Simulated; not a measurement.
# TiS2Li, a composed functional: a self-consistent calculation at fixed positions

Program: an electronic-structure code (development build), plane waves with its own PAW datasets. The cell is strained, with displaced atoms. It was generated, and needn't be a real material.

## Input

Lengths are in Å, energies in eV and positions fractional. Keys for the starting density, mixing and convergence are left out.

```yaml
crystal:
  lattice:
    - [3.42334, 0.015149, -0.010057]
    - [-1.69855, 3.013889, 0.030351]
    - [-0.016818, 0.048896, 5.73403]
  atoms:
    - { symbol: Ti, position: [0.932431, 0.969419, 0.979503] }
    - { symbol: S, position: [0.362168, 0.693462, 0.302554] }
    - { symbol: S, position: [0.698381, 0.338635, 0.73044] }
    - { symbol: Li, position: [0.00272, 0.988693, 0.490161] }
kpoints:
  mp_grid: { grid: [6, 6, 3], shift: [0.5, 0.0, 0.5] }
magnetization:
  spin_polarized: false
scf:
  occupations: { method: cold, width: 0.1508 }
  lower_state_search: "off"
hamiltonian:
  pseudopotentials: { kind: paw }
  xc: { exchange: { rpw86: 0.27, slater: 0.73 }, correlation: pbesol }
basis:
  ecutwfc: 420
```

## Result

- Free energy: -4407.8414 eV per cell, -1101.9604 eV per atom (its zero depends on the PAW datasets)
- Energy extrapolated to zero smearing: -4407.8398 eV per cell
- Valence electrons: 27
- k-points at the start of the run: 54
- Spin: not polarised

Electrons near each atom are the smooth valence density's integral over a sphere (radii in Å: Ti 1.40, S 1.32, Li 1.40). The spheres may overlap, only waves up to 11 Å⁻¹ are summed, and the values aren't ionic charges.

| Atom | Electrons |
|---|---|
| Ti 1 | 10.93 |
| S 2 | 5.34 |
| S 3 | 5.47 |
| Li 4 | 3.63 |

Long-wave Fourier components of the smooth valence density, as its integral over the cell times exp(-iG·r), in electrons:

| h k l | d, Å | Re | Im |
|---|---|---|---|
| 0 0 1 | 5.733 | 5.39 | 1.33 |
| 0 1 0 | 3.021 | 6.74 | 1.78 |
| 1 0 0 | 2.990 | 5.95 | 3.47 |
| 1 -1 0 | 2.967 | 5.96 | 1.77 |
| 0 0 2 | 2.867 | 4.21 | 2.99 |
| 0 1 1 | 2.692 | 8.54 | 1.01 |
| 1 0 1 | 2.654 | 0.87 | 4.31 |
| 0 1 -1 | 2.654 | 1.54 | 0.38 |
| 1 -1 -1 | 2.650 | 1.95 | 0.92 |
| 1 0 -1 | 2.647 | 8.36 | 1.70 |
| 1 -1 1 | 2.621 | 7.87 | 1.62 |
| 0 1 2 | 2.097 | 6.12 | 2.53 |
| 1 -1 -2 | 2.076 | 8.11 | -0.22 |
| 1 0 2 | 2.072 | 6.76 | 2.73 |

This state isn't known to be the ground state.
